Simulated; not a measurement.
# Ag3Ni3I6, a composed functional: a self-consistent calculation at fixed positions

Program: an electronic-structure code (development build), plane waves with its own PAW datasets. The cell is a known structure type with other elements put in, then strained and with its atoms displaced. It was generated, and needn't be a real material.

## Input

Lengths are in Å, energies in eV and positions fractional. Keys for the starting density, mixing and convergence are left out.

```yaml
crystal:
  lattice:
    - [3.982744, 6.935117, -0.046744]
    - [-4.015291, 6.953909, -0.046389]
    - [-0.000266, -0.040257, 6.031973]
  atoms:
    - { symbol: Ag, position: [0.998421, 0.986881, 0.989461] }
    - { symbol: Ni, position: [0.492008, 0.504214, 0.478085] }
    - { symbol: Ni, position: [0.984679, 0.505297, 0.49474] }
    - { symbol: Ni, position: [0.487159, 0.003262, 0.502448] }
    - { symbol: I, position: [0.159307, 0.666793, 0.755853] }
    - { symbol: I, position: [0.164576, 0.16448, 0.731351] }
    - { symbol: I, position: [0.660821, 0.171581, 0.75689] }
    - { symbol: I, position: [0.827789, 0.339553, 0.252417] }
    - { symbol: I, position: [0.337064, 0.838464, 0.26188] }
    - { symbol: I, position: [0.832989, 0.829315, 0.246055] }
    - { symbol: Ag, position: [0.321372, 0.348827, 0.23827] }
    - { symbol: Ag, position: [0.673697, 0.653969, 0.745752] }
kpoints:
  mp_grid: { grid: [3, 3, 3], shift: [0.0, 0.0, 0.0] }
magnetization:
  spin_polarized: false
scf:
  occupations: { method: fermi_dirac }
  lower_state_search: "off"
hamiltonian:
  pseudopotentials: { kind: paw }
  xc: { exchange: { rpbe: 0.26, b88: 0.74 }, correlation: lda }
basis:
  ecutwfc: 420
```

## Result

- Free energy: -86163.4271 eV per cell, -7180.2856 eV per atom (its zero depends on the PAW datasets)
- Energy extrapolated to zero smearing: -86163.2890 eV per cell
- Valence electrons: 213
- k-points at the start of the run: 14
- Spin: not polarised

Electrons near each atom are the smooth valence density's integral over a sphere (radii in Å: Ag 1.40, Ni 1.38, I 1.40). The spheres may overlap, only waves up to 11 Å⁻¹ are summed, and the values aren't ionic charges.

| Atom | Electrons |
|---|---|
| Ag 1 | 18.19 |
| Ni 2 | 17.27 |
| Ni 3 | 17.31 |
| Ni 4 | 17.29 |
| I 5 | 15.15 |
| I 6 | 15.16 |
| I 7 | 15.13 |
| I 8 | 15.15 |
| I 9 | 15.18 |
| I 10 | 15.14 |
| Ag 11 | 17.87 |
| Ag 12 | 17.88 |

Long-wave Fourier components of the smooth valence density, as its integral over the cell times exp(-iG·r), in electrons:

| h k l | d, Å | Re | Im |
|---|---|---|---|
| 0 1 0 | 6.945 | -5.05 | 2.40 |
| 1 1 0 | 6.944 | -2.38 | -0.63 |
| 1 0 0 | 6.917 | -0.45 | -0.01 |
| 0 0 1 | 6.032 | -33.6 | -1.48 |
| 1 1 -1 | 4.584 | 27.8 | 7.96 |
| 0 1 -1 | 4.569 | 32.1 | -4.08 |
| 1 0 -1 | 4.561 | 35.5 | -1.25 |
| 0 1 1 | 4.539 | 27.2 | 4.58 |
| 1 0 1 | 4.531 | 25.7 | 4.51 |
| 1 1 1 | 4.524 | 35.2 | 8.10 |
| 1 2 0 | 4.015 | 4.32 | -0.16 |
| 1 -1 0 | 3.999 | 4.61 | -5.46 |
| 2 1 0 | 3.998 | 4.72 | 1.89 |
| 0 2 0 | 3.473 | 14.2 | 0.81 |

This state isn't known to be the ground state.
